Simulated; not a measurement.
# F2, r2SCAN: a self-consistent calculation at fixed positions

Program: an electronic-structure code (development build), plane waves with its own PAW datasets. The system is an isolated atom, molecule or cluster in a periodic box.

## Input

Lengths are in Å, energies in eV and positions fractional. Keys for the starting density, mixing and convergence are left out.

```yaml
crystal:
  lattice:
    - [10.856935, 0.0, 0.0]
    - [0.0, 9.626472, 0.0]
    - [0.0, 0.0, 10.016451]
  atoms:
    - { symbol: F, position: [0.015441, 0.788874, 0.711097] }
    - { symbol: F, position: [0.118535, 0.837106, 0.640648] }
kpoints:
  mp_grid: { grid: [1, 1, 1], shift: [0.0, 0.0, 0.0] }
magnetization:
  spin_polarized: false
scf:
  occupations: { method: methfessel_paxton, width: 0.1333 }
  lower_state_search: "off"
hamiltonian:
  pseudopotentials: { kind: paw }
  xc: r2scan
basis:
  ecutwfc: 500
```

## Result

- Free energy: -1613.7105 eV per cell, -806.8553 eV per atom (its zero depends on the PAW datasets)
- Energy extrapolated to zero smearing: -1613.7105 eV per cell
- Valence electrons: 14
- k-points at the start of the run: 1
- Spin: not polarised

Electrons near each atom are the smooth valence density's integral over a sphere (radii in Å: F 0.96). The spheres may overlap, only waves up to 11 Å⁻¹ are summed, and the values aren't ionic charges.

| Atom | Electrons |
|---|---|
| F 1 | 6.63 |
| F 2 | 6.63 |

Long-wave Fourier components of the smooth valence density, as its integral over the cell times exp(-iG·r), in electrons:

| h k l | d, Å | Re | Im |
|---|---|---|---|
| 1 0 0 | 10.857 | 11.8 | -5.30 |
| 0 0 1 | 10.017 | -5.97 | 11.9 |
| 0 1 0 | 9.627 | 5.18 | 12.4 |
| 1 0 1 | 7.362 | -0.59 | 13.2 |
| 1 0 -1 | 7.362 | -8.84 | -7.21 |
| 1 1 0 | 7.203 | 8.62 | 8.10 |
| 1 -1 0 | 7.203 | -0.33 | -13.1 |
| 0 1 1 | 6.941 | -13.1 | -0.92 |
| 0 1 -1 | 6.941 | 8.03 | -9.35 |
| 1 1 1 | 5.848 | -11.7 | 4.30 |
| 1 1 -1 | 5.848 | 2.83 | -9.54 |
| 1 -1 1 | 5.848 | 11.7 | 5.50 |
| 1 -1 -1 | 5.848 | -10.5 | 5.63 |
| 2 0 0 | 5.428 | 6.80 | -7.62 |

This state isn't known to be the ground state.
